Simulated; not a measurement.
# AlTiCu2, PBE: a self-consistent calculation at fixed positions

Program: an electronic-structure code (development build), plane waves with its own PAW datasets. The cell is strained, with displaced atoms. It was generated, and needn't be a real material.

## Input

Lengths are in Å, energies in eV and positions fractional. Keys for the starting density, mixing and convergence are left out.

```yaml
crystal:
  lattice:
    - [-0.104756, 3.045961, 3.0376]
    - [3.074194, -0.028734, 2.961579]
    - [2.97083, 2.866576, 0.07463]
  atoms:
    - { symbol: Al, position: [0.005699, 0.000479, 0.991199] }
    - { symbol: Ti, position: [0.503539, 0.50337, 0.500962] }
    - { symbol: Cu, position: [0.263232, 0.238986, 0.256627] }
    - { symbol: Cu, position: [0.754164, 0.75595, 0.752878] }
kpoints:
  mp_grid: { grid: [5, 5, 5], shift: [0.0, 0.5, 0.0] }
magnetization:
  spin_polarized: false
scf:
  occupations: { method: fermi_dirac }
  lower_state_search: "off"
hamiltonian:
  pseudopotentials: { kind: paw }
  xc: pbe
basis:
  ecutwfc: 420
```

## Result

- Free energy: -16288.6288 eV per cell, -4072.1572 eV per atom (its zero depends on the PAW datasets)
- Energy extrapolated to zero smearing: -16288.6033 eV per cell
- Valence electrons: 53
- k-points at the start of the run: 63
- Spin: not polarised

Electrons near each atom are the smooth valence density's integral over a sphere (radii in Å: Al 1.40, Ti 1.40, Cu 1.40). The spheres may overlap, only waves up to 11 Å⁻¹ are summed, and the values aren't ionic charges.

| Atom | Electrons |
|---|---|
| Al 1 | 2.39 |
| Ti 2 | 11.06 |
| Cu 3 | 18.89 |
| Cu 4 | 18.89 |

Long-wave Fourier components of the smooth valence density, as the integral over the cell of the density times exp(-iG·r), in electrons:

| h k l | d, Å | Re | Im |
|---|---|---|---|
| 1 0 0 | 3.604 | -8.23 | 0.20 |
| 0 1 0 | 3.480 | -5.58 | 0.20 |
| 1 1 1 | 3.443 | -7.60 | 0.45 |
| 0 0 1 | 3.327 | -7.45 | 0.11 |
| 0 1 1 | 3.069 | -21.4 | 0.24 |
| 1 0 1 | 2.962 | -21.2 | 2.26 |
| 1 1 0 | 2.959 | -21.3 | 0.79 |
| 1 -1 0 | 2.209 | 29.6 | -1.72 |
| 2 1 1 | 2.149 | 28.9 | -3.31 |
| 1 2 1 | 2.133 | 28.8 | -1.62 |
| 1 0 -1 | 2.128 | 28.8 | -0.66 |
| 1 1 2 | 2.062 | 27.9 | -2.56 |
| 0 1 -1 | 2.042 | 27.7 | 0.98 |
| 1 -1 -1 | 1.883 | -3.11 | -0.07 |

This state isn't known to be the ground state.
